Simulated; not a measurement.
# Se4Nb2Na2, PBE: a self-consistent calculation at fixed positions

Program: an electronic-structure code (development build), plane waves with its own PAW datasets. The cell is strained, with displaced atoms. It was generated, and needn't be a real material.

## Input

Lengths are in Å, energies in eV and positions fractional. Keys for the starting density, mixing and convergence are left out.

```yaml
crystal:
  lattice:
    - [1.768224, 3.072565, 0.01091]
    - [-1.767251, 3.072003, 0.007298]
    - [0.015967, 0.046469, 15.531248]
  atoms:
    - { symbol: Se, position: [0.338526, 0.316276, 0.135801] }
    - { symbol: Se, position: [0.671264, 0.685434, 0.639453] }
    - { symbol: Se, position: [0.33779, 0.331092, 0.365455] }
    - { symbol: Se, position: [0.671261, 0.693156, 0.851721] }
    - { symbol: Nb, position: [0.006948, 0.997812, 0.250471], spin: 1, spin_axis: [0.06973, 0.97801, 0.19654] }
    - { symbol: Nb, position: [0.004313, 0.008832, 0.748866], spin: 1, spin_axis: [-0.50486, 0.36611, -0.78171] }
    - { symbol: Na, position: [0.009676, 0.006337, 0.003036] }
    - { symbol: Na, position: [0.027642, 0.996875, 0.497722] }
kpoints:
  mp_grid: { grid: [6, 6, 2], shift: [0.5, 0.5, 0.5] }
magnetization:
  noncollinear: true
  spin_orbit: false
scf:
  occupations: { method: fermi_dirac }
hamiltonian:
  pseudopotentials: { kind: paw }
  xc: pbe
basis:
  ecutwfc: 420
```

## Result

- Free energy: -33961.5781 eV per cell, -4245.1973 eV per atom (its zero depends on the PAW datasets)
- Energy extrapolated to zero smearing: -33961.5695 eV per cell
- Valence electrons: 108
- k-points at the start of the run: 36
- Spin: spinor wavefunctions, with every site's spin moment under 0.01 μB

Electrons near each atom are the smooth valence density's integral over a sphere (radii in Å: Se 1.40, Nb 1.40, Na 1.40). The spheres may overlap, only waves up to 11 Å⁻¹ are summed, and the values aren't ionic charges.

| Atom | Electrons |
|---|---|
| Se 1 | 15.15 |
| Se 2 | 15.18 |
| Se 3 | 15.13 |
| Se 4 | 15.24 |
| Nb 5 | 11.13 |
| Nb 6 | 11.33 |
| Na 7 | 8.30 |
| Na 8 | 8.30 |

Long-wave Fourier components of the smooth valence density, as its integral over the cell times exp(-iG·r), in electrons:

| h k l | d, Å | Re | Im |
|---|---|---|---|
| 0 0 1 | 15.531 | -0.91 | 0.81 |
| 0 0 2 | 7.766 | -17.4 | -0.54 |
| 0 0 3 | 5.177 | -0.85 | -4.80 |
| 0 0 4 | 3.883 | -15.1 | -2.10 |
| 0 0 5 | 3.106 | 3.05 | -2.86 |
| 1 1 0 | 3.072 | 1.32 | -0.70 |
| 1 0 0 | 3.065 | 4.98 | -1.38 |
| 0 1 0 | 3.064 | 9.13 | 0.35 |
| 1 1 1 | 3.017 | 26.9 | -2.03 |
| 1 1 -1 | 3.010 | -27.9 | 3.11 |
| 1 0 1 | 3.010 | -28.9 | 0.70 |
| 0 1 1 | 3.007 | -29.0 | -0.21 |
| 0 1 -1 | 3.005 | 31.1 | -1.69 |
| 1 0 -1 | 3.004 | 29.3 | 0.12 |

This state isn't known to be the ground state.
